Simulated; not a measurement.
# F6PdNa2, HSE06: a self-consistent calculation at fixed positions

Program: an electronic-structure code (development build), plane waves with its own PAW datasets. The cell is a known structure type with other elements put in, at an estimated volume. It was generated, and needn't be a real material.

## Input

Lengths are in Å, energies in eV and positions fractional. Keys for the starting density, mixing and convergence are left out.

```yaml
crystal:
  lattice:
    - [5.295911, 0.0, 0.0]
    - [-2.647956, 4.586396, 0.0]
    - [0.0, 0.0, 4.32325]
  atoms:
    - { symbol: F, position: [0.15, 0.85, 0.24] }
    - { symbol: F, position: [0.15, 0.3, 0.24] }
    - { symbol: F, position: [0.7, 0.85, 0.24] }
    - { symbol: F, position: [0.85, 0.15, 0.76] }
    - { symbol: F, position: [0.3, 0.15, 0.76] }
    - { symbol: F, position: [0.85, 0.7, 0.76] }
    - { symbol: Pd, position: [0.0, 0.0, 0.0] }
    - { symbol: Na, position: [0.6667, 0.3333, 0.7] }
    - { symbol: Na, position: [0.3333, 0.6667, 0.3] }
kpoints:
  mp_grid: { grid: [2, 2, 3], shift: [0, 0, 0] }
magnetization:
  spin_polarized: false
scf:
  occupations: { method: gaussian, width: 0.1383 }
hamiltonian:
  pseudopotentials: { kind: paw }
  xc: hse06
basis:
  ecutwfc: 420
```

## Result

The hybrid ran on the mesh above. Its free energy and density were then corrected to a 4×4×4 mesh, by adding the change that a PBE run showed between the two meshes.

- Free energy: -14789.3430 eV per cell, -1643.2603 eV per atom (its zero depends on the PAW datasets)
- Valence electrons: 78
- k-points at the start of the run: 6
- Spin: not polarised

Electrons near each atom are the smooth valence density's integral over a sphere (radii in Å: F 0.96, Pd 1.40, Na 1.40). The spheres may overlap, only waves up to 11 Å⁻¹ are summed, and the values aren't ionic charges.

| Atom | Electrons |
|---|---|
| F 1 | 6.97 |
| F 2 | 6.98 |
| F 3 | 6.98 |
| F 4 | 6.97 |
| F 5 | 6.98 |
| F 6 | 6.98 |
| Pd 7 | 21.06 |
| Na 8 | 10.92 |
| Na 9 | 10.92 |

Long-wave Fourier components of the smooth valence density, as its integral over the cell times exp(-iG·r), in electrons:

| h k l | d, Å | Re | Im |
|---|---|---|---|
| 1 0 0 | 4.586 | 17.8 | 0.00 |
| 0 1 0 | 4.586 | 17.8 | 0.00 |
| 1 -1 0 | 4.586 | 17.8 | 0.00 |
| 0 0 1 | 4.323 | 11.7 | 0.00 |
| 0 1 1 | 3.146 | 33.2 | 0.00 |
| 0 1 -1 | 3.146 | -4.51 | 0.00 |
| 1 0 1 | 3.146 | -4.51 | 0.00 |
| 1 0 -1 | 3.146 | 33.2 | 0.00 |
| 1 -1 1 | 3.146 | 33.2 | 0.00 |
| 1 -1 -1 | 3.146 | -4.50 | 0.00 |
| 1 1 0 | 2.648 | 13.4 | 0.00 |
| 1 -2 0 | 2.648 | 13.4 | 0.00 |
| 2 -1 0 | 2.648 | 13.4 | 0.00 |
| 2 0 0 | 2.293 | -10.3 | 0.00 |

This state isn't known to be the ground state.
